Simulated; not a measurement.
# Eu2MgMo6, PBE: a self-consistent calculation at fixed positions

Program: an electronic-structure code (development build), plane waves with its own PAW datasets. The cell is a known structure type with other elements put in, at an estimated volume. It was generated, and needn't be a real material.

## Input

Lengths are in Å, energies in eV and positions fractional. Keys for the starting density, mixing and convergence are left out.

```yaml
crystal:
  lattice:
    - [6.252162, 0.0, 0.0]
    - [-3.126081, 5.414535, 0.0]
    - [0.0, 0.0, 4.655865]
  atoms:
    - { symbol: Eu, position: [0.3333, 0.6667, 0.2641] }
    - { symbol: Eu, position: [0.6667, 0.3333, 0.7359] }
    - { symbol: Mg, position: [0.0, 0.0, 0.0] }
    - { symbol: Mo, position: [0.8221, 0.1779, 0.243] }
    - { symbol: Mo, position: [0.8221, 0.6442, 0.243] }
    - { symbol: Mo, position: [0.3558, 0.1779, 0.243] }
    - { symbol: Mo, position: [0.1779, 0.8221, 0.757] }
    - { symbol: Mo, position: [0.6442, 0.8221, 0.757] }
    - { symbol: Mo, position: [0.1779, 0.3558, 0.757] }
kpoints:
  mp_grid: { grid: [4, 4, 4], shift: [0.0, 0.0, 0.5] }
magnetization:
  spin_polarized: false
scf:
  occupations: { method: fermi_dirac }
  lower_state_search: "off"
hamiltonian:
  pseudopotentials: { kind: paw }
  xc: pbe
basis:
  ecutwfc: 420
```

## Result

- Free energy: -49167.3986 eV per cell, -5463.0443 eV per atom (its zero depends on the PAW datasets)
- Energy extrapolated to zero smearing: -49166.7718 eV per cell
- Valence electrons: 128
- k-points at the start of the run: 20
- Spin: not polarised

Electrons near each atom are the smooth valence density's integral over a sphere (radii in Å: Eu 1.40, Mg 1.40, Mo 1.40). The spheres may overlap, only waves up to 11 Å⁻¹ are summed, and the values aren't ionic charges.

| Atom | Electrons |
|---|---|
| Eu 1 | 15.16 |
| Eu 2 | 15.16 |
| Mg 3 | 11.25 |
| Mo 4 | 12.72 |
| Mo 5 | 12.72 |
| Mo 6 | 12.72 |
| Mo 7 | 12.72 |
| Mo 8 | 12.72 |
| Mo 9 | 12.72 |

Long-wave Fourier components of the smooth valence density, as its integral over the cell times exp(-iG·r), in electrons:

| h k l | d, Å | Re | Im |
|---|---|---|---|
| 0 1 0 | 5.415 | 0.84 | 0.00 |
| 1 0 0 | 5.415 | 0.84 | 0.00 |
| 1 -1 0 | 5.415 | 0.83 | 0.00 |
| 0 0 1 | 4.656 | 9.06 | 0.00 |
| 0 1 1 | 3.530 | 9.74 | 0.00 |
| 0 1 -1 | 3.530 | 8.05 | 0.00 |
| 1 0 1 | 3.530 | 8.05 | 0.00 |
| 1 0 -1 | 3.530 | 9.74 | 0.00 |
| 1 -1 1 | 3.530 | 9.73 | 0.00 |
| 1 -1 -1 | 3.530 | 8.06 | 0.00 |
| 1 1 0 | 3.126 | 11.9 | 0.00 |
| 2 -1 0 | 3.126 | 11.9 | 0.00 |
| 1 -2 0 | 3.126 | 11.9 | 0.00 |
| 0 2 0 | 2.707 | -22.1 | 0.00 |

This state isn't known to be the ground state.
